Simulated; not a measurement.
# Cs2F6Co, r2SCAN: a self-consistent calculation at fixed positions

Program: an electronic-structure code (development build), plane waves with its own PAW datasets. The cell is disordered. It was generated, and needn't be a real material.

## Input

Lengths are in Å, energies in eV and positions fractional. Keys for the starting density, mixing and convergence are left out.

```yaml
crystal:
  lattice:
    - [5.424978, 0.789202, 0.520567]
    - [0.113985, 5.660227, 0.571959]
    - [-1.354324, -0.71489, 5.78178]
  atoms:
    - { symbol: Cs, position: [0.890591, 0.193506, 0.39865] }
    - { symbol: Cs, position: [0.451617, 0.888387, 0.89235] }
    - { symbol: F, position: [0.199376, 0.64994, 0.497928] }
    - { symbol: F, position: [0.387152, 0.844304, 0.396698] }
    - { symbol: F, position: [0.510542, 0.376031, 0.795168] }
    - { symbol: F, position: [0.01137, 0.718178, 0.193128] }
    - { symbol: F, position: [0.908695, 0.090659, 0.894194] }
    - { symbol: F, position: [0.378724, 0.35068, 0.512432] }
    - { symbol: Co, position: [0.309636, 0.419853, 0.14808] }
kpoints:
  mp_grid: { grid: [4, 3, 3], shift: [0.5, 0.5, 0.0] }
magnetization:
  spin_polarized: false
scf:
  occupations: { method: fermi_dirac }
  lower_state_search: "off"
hamiltonian:
  pseudopotentials: { kind: paw }
  xc: r2scan
basis:
  ecutwfc: 500
```

## Result

- Free energy: -21351.9741 eV per cell, -2372.4416 eV per atom (its zero depends on the PAW datasets)
- Energy extrapolated to zero smearing: -21351.7905 eV per cell
- Valence electrons: 77
- k-points at the start of the run: 18
- Spin: not polarised

Electrons near each atom are the smooth valence density's integral over a sphere (radii in Å: Cs 1.40, F 0.96, Co 1.39). The spheres may overlap, only waves up to 11 Å⁻¹ are summed, and the values aren't ionic charges.

| Atom | Electrons |
|---|---|
| Cs 1 | 6.68 |
| Cs 2 | 6.68 |
| F 3 | 6.53 |
| F 4 | 6.56 |
| F 5 | 6.59 |
| F 6 | 6.60 |
| F 7 | 6.62 |
| F 8 | 6.59 |
| Co 9 | 15.67 |

Long-wave Fourier components of the smooth valence density, as the integral over the cell of the density times exp(-iG·r), in electrons:

| h k l | d, Å | Re | Im |
|---|---|---|---|
| 0 0 1 | 5.915 | 0.07 | -11.3 |
| 0 1 0 | 5.606 | -10.6 | -5.35 |
| 1 0 0 | 5.366 | -8.55 | -23.2 |
| 1 0 -1 | 4.300 | 14.0 | 11.7 |
| 1 1 0 | 4.254 | 13.6 | 22.5 |
| 0 1 -1 | 4.070 | -4.34 | -12.8 |
| 0 1 1 | 4.067 | 6.67 | 5.18 |
| 1 0 1 | 3.713 | -10.9 | -1.68 |
| 1 1 -1 | 3.662 | -12.5 | -1.98 |
| 1 -1 0 | 3.584 | 4.56 | 11.5 |
| 1 1 1 | 3.277 | 6.69 | 10.5 |
| 1 -1 -1 | 3.207 | 6.46 | 1.43 |
| 0 0 2 | 2.957 | 2.68 | 3.07 |
| 1 -1 1 | 2.941 | 14.7 | 3.62 |

This state isn't known to be the ground state. Spin polarisation was switched off, and a magnetic state may lie much lower.
